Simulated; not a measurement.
# Bi2Mo2O8, a composed functional: a self-consistent calculation at fixed positions

Program: an electronic-structure code (development build), plane waves with its own PAW datasets. The cell is a known structure type with other elements put in, at an estimated volume. It was generated, and needn't be a real material.

## Input

Lengths are in Å, energies in eV and positions fractional. Keys for the starting density, mixing and convergence are left out.

```yaml
crystal:
  lattice:
    - [0.0, 5.52114106, 0.0]
    - [5.52114106, 0.0, 0.0]
    - [2.76057053, 2.76057053, -6.15349181]
  atoms:
    - { symbol: Bi, position: [0.875, 0.625, 0.75] }
    - { symbol: Bi, position: [0.125, 0.375, 0.25] }
    - { symbol: Mo, position: [0.375, 0.125, 0.75] }
    - { symbol: Mo, position: [0.625, 0.875, 0.25] }
    - { symbol: O, position: [0.1573, 0.2791, 0.9122] }
    - { symbol: O, position: [0.7791, 0.9305, 0.4122] }
    - { symbol: O, position: [0.4305, 0.8087, 0.9122] }
    - { symbol: O, position: [0.3087, 0.6573, 0.4122] }
    - { symbol: O, position: [0.8427, 0.7209, 0.0878] }
    - { symbol: O, position: [0.2209, 0.0695, 0.5878] }
    - { symbol: O, position: [0.5695, 0.1913, 0.0878] }
    - { symbol: O, position: [0.6913, 0.3427, 0.5878] }
kpoints:
  mp_grid: { grid: [4, 4, 3], shift: [0.0, 0.0, 0.0] }
magnetization:
  spin_polarized: false
scf:
  occupations: { method: fermi_dirac, width: 0.02 }
  lower_state_search: "off"
hamiltonian:
  pseudopotentials: { kind: paw }
  xc: { exchange: slater, correlation: lda }
basis:
  ecutwfc: 420
```

## Result

- Free energy: -38297.1244 eV per cell, -3191.4270 eV per atom (its zero depends on the PAW datasets)
- Energy extrapolated to zero smearing: -38297.1205 eV per cell
- Valence electrons: 106
- k-points at the start of the run: 26
- Spin: not polarised

Electrons near each atom are the smooth valence density's integral over a sphere (radii in Å: Bi 1.40, Mo 1.40, O 0.95). The spheres may overlap, only waves up to 11 Å⁻¹ are summed, and the values aren't ionic charges.

| Atom | Electrons |
|---|---|
| Bi 1 | 12.41 |
| Bi 2 | 12.41 |
| Mo 3 | 14.08 |
| Mo 4 | 14.08 |
| O 5 | 5.65 |
| O 6 | 5.65 |
| O 7 | 5.65 |
| O 8 | 5.65 |
| O 9 | 5.65 |
| O 10 | 5.65 |
| O 11 | 5.65 |
| O 12 | 5.65 |

Long-wave Fourier components of the smooth valence density, as its integral over the cell times exp(-iG·r), in electrons:

| h k l | d, Å | Re | Im |
|---|---|---|---|
| 0 1 0 | 5.037 | 5.05 | 0.00 |
| 0 1 1 | 5.037 | 5.05 | 0.00 |
| 1 0 0 | 5.037 | -5.04 | 0.00 |
| 1 0 1 | 5.037 | 5.04 | 0.00 |
| 1 1 0 | 3.297 | -34.6 | 0.00 |
| 1 1 2 | 3.297 | 34.6 | 0.00 |
| 1 -1 1 | 3.297 | 34.6 | 0.00 |
| 1 -1 -1 | 3.297 | -34.6 | 0.00 |
| 0 1 2 | 3.293 | -7.37 | 0.00 |
| 0 1 -1 | 3.293 | -7.37 | 0.00 |
| 1 0 2 | 3.293 | 7.37 | 0.00 |
| 1 0 -1 | 3.293 | -7.37 | 0.00 |
| 0 0 2 | 3.077 | -15.2 | 0.00 |
| 0 2 1 | 2.761 | 9.25 | 0.00 |

This state isn't known to be the ground state.
